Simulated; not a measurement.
# TmK3O8V, r2SCAN: a self-consistent calculation at fixed positions

Program: an electronic-structure code (development build), plane waves with its own PAW datasets. The cell is a crystal's, with a point defect. It was generated, and needn't be a real material.

## Input

Lengths are in Å, energies in eV and positions fractional. Keys for the starting density, mixing and convergence are left out.

```yaml
crystal:
  lattice:
    - [2.957123, 5.337264, 0.014811]
    - [-2.893612, 5.300596, 0.152494]
    - [-0.178052, 0.124914, 7.809523]
  atoms:
    - { symbol: Tm, position: [0.0037, 0.978672, 0.506097] }
    - { symbol: K, position: [0.669294, 0.659622, 0.709339] }
    - { symbol: K, position: [0.344678, 0.316374, 0.286356] }
    - { symbol: O, position: [0.672343, 0.685102, 0.036086] }
    - { symbol: O, position: [0.345154, 0.306528, 0.966875] }
    - { symbol: O, position: [0.175918, 0.657875, 0.676536] }
    - { symbol: O, position: [0.183634, 0.165335, 0.68116] }
    - { symbol: O, position: [0.664515, 0.173739, 0.665102] }
    - { symbol: O, position: [0.838506, 0.338778, 0.314516] }
    - { symbol: O, position: [0.357274, 0.820088, 0.326883] }
    - { symbol: O, position: [0.855005, 0.805817, 0.329833] }
    - { symbol: V, position: [0.359645, 0.312997, 0.730396] }
    - { symbol: K, position: [0.028956, 0.957601, 0.990426] }
kpoints:
  mp_grid: { grid: [4, 4, 3], shift: [0.5, 0.0, 0.5] }
magnetization:
  spin_polarized: false
scf:
  occupations: { method: gaussian, width: 0.0214 }
  lower_state_search: standard
hamiltonian:
  pseudopotentials: { kind: paw }
  xc: r2scan
basis:
  ecutwfc: 500
```

## Result

- Free energy: -25011.0126 eV per cell, -1923.9240 eV per atom (its zero depends on the PAW datasets)
- Energy extrapolated to zero smearing: -25011.0091 eV per cell
- Valence electrons: 111
- k-points at the start of the run: 24
- Spin: not polarised

Electrons near each atom are the smooth valence density's integral over a sphere (radii in Å: Tm 1.40, K 1.40, O 0.95, V 1.40). The spheres may overlap, only waves up to 11 Å⁻¹ are summed, and the values aren't ionic charges.

| Atom | Electrons |
|---|---|
| Tm 1 | 21.01 |
| K 2 | 7.84 |
| K 3 | 7.84 |
| O 4 | 5.19 |
| O 5 | 5.53 |
| O 6 | 5.75 |
| O 7 | 5.66 |
| O 8 | 5.80 |
| O 9 | 5.28 |
| O 10 | 5.30 |
| O 11 | 5.34 |
| V 12 | 14.13 |
| K 13 | 7.78 |

Long-wave Fourier components of the smooth valence density, as its integral over the cell times exp(-iG·r), in electrons:

| h k l | d, Å | Re | Im |
|---|---|---|---|
| 0 0 1 | 7.800 | -22.9 | 12.6 |
| 1 1 0 | 5.317 | 12.1 | 12.1 |
| 1 0 0 | 5.152 | 11.3 | -9.94 |
| 0 1 0 | 5.094 | 14.8 | -5.55 |
| 1 1 1 | 4.460 | -26.5 | -5.54 |
| 0 1 1 | 4.379 | -7.19 | -2.96 |
| 1 0 -1 | 4.350 | -24.6 | 5.59 |
| 1 1 -1 | 4.329 | -9.50 | 0.08 |
| 1 0 1 | 4.249 | -8.84 | -5.26 |
| 0 1 -1 | 4.160 | -24.2 | 2.04 |
| 0 0 2 | 3.900 | -5.06 | -3.73 |
| 1 1 2 | 3.194 | 24.1 | -3.98 |
| 0 1 2 | 3.184 | 22.4 | 11.9 |
| 1 0 -2 | 3.148 | 23.9 | 4.50 |

This state isn't known to be the ground state.
